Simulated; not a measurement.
# Sb4As2B4, r2SCAN: a self-consistent calculation at fixed positions

Program: an electronic-structure code (development build), plane waves with its own PAW datasets. The cell is a known structure type with other elements put in, at an estimated volume. It was generated, and needn't be a real material.

## Input

Lengths are in Å, energies in eV and positions fractional. Keys for the starting density, mixing and convergence are left out.

```yaml
crystal:
  lattice:
    - [0.0, 3.56457, 0.0]
    - [4.839496, -1.782285, 0.0]
    - [-0.042462, 1.782285, -10.171171]
  atoms:
    - { symbol: Sb, position: [0.9548, 0.7341, 0.8245] }
    - { symbol: Sb, position: [0.0452, 0.2659, 0.1755] }
    - { symbol: Sb, position: [0.8119, 0.2259, 0.6021] }
    - { symbol: Sb, position: [0.1881, 0.7741, 0.3979] }
    - { symbol: As, position: [0.3942, 0.7728, 0.9844] }
    - { symbol: As, position: [0.6058, 0.2272, 0.0156] }
    - { symbol: B, position: [0.2114, 0.1852, 0.7624] }
    - { symbol: B, position: [0.7886, 0.8148, 0.2376] }
    - { symbol: B, position: [0.5937, 0.779, 0.5916] }
    - { symbol: B, position: [0.4063, 0.221, 0.4084] }
kpoints:
  mp_grid: { grid: [5, 4, 2], shift: [0.5, 0.5, 0.0] }
magnetization:
  spin_polarized: false
scf:
  occupations: { method: fermi_dirac }
  lower_state_search: "off"
hamiltonian:
  pseudopotentials: { kind: paw }
  xc: r2scan
basis:
  ecutwfc: 500
```

## Result

- Free energy: -36337.1959 eV per cell, -3633.7196 eV per atom (its zero depends on the PAW datasets)
- Energy extrapolated to zero smearing: -36337.1156 eV per cell
- Valence electrons: 102
- k-points at the start of the run: 20
- Spin: not polarised

Electrons near each atom are the smooth valence density's integral over a sphere (radii in Å: Sb 1.40, As 1.40, B 1.15). The spheres may overlap, only waves up to 11 Å⁻¹ are summed, and the values aren't ionic charges.

| Atom | Electrons |
|---|---|
| Sb 1 | 13.36 |
| Sb 2 | 13.36 |
| Sb 3 | 13.24 |
| Sb 4 | 13.24 |
| As 5 | 14.56 |
| As 6 | 14.56 |
| B 7 | 2.47 |
| B 8 | 2.47 |
| B 9 | 2.41 |
| B 10 | 2.41 |

Long-wave Fourier components of the smooth valence density, as its integral over the cell times exp(-iG·r), in electrons:

| h k l | d, Å | Re | Im |
|---|---|---|---|
| 0 0 1 | 10.171 | 14.4 | 0.00 |
| 0 0 2 | 5.086 | 14.9 | 0.00 |
| 0 1 0 | 4.840 | 7.27 | 0.00 |
| 0 1 -1 | 4.377 | 6.66 | 0.00 |
| 0 1 1 | 4.363 | -8.19 | 0.00 |
| 0 1 -2 | 3.513 | 39.8 | 0.00 |
| 0 1 2 | 3.498 | -31.6 | 0.00 |
| 0 0 3 | 3.390 | 8.08 | 0.00 |
| 1 0 0 | 3.301 | 6.96 | 0.00 |
| 1 -1 1 | 3.301 | 6.95 | 0.00 |
| 1 0 1 | 3.300 | -24.1 | 0.00 |
| 1 -1 0 | 3.300 | -24.1 | 0.00 |
| 1 0 -1 | 3.002 | -0.31 | 0.00 |
| 1 -1 2 | 3.002 | -0.31 | 0.00 |

This state isn't known to be the ground state.
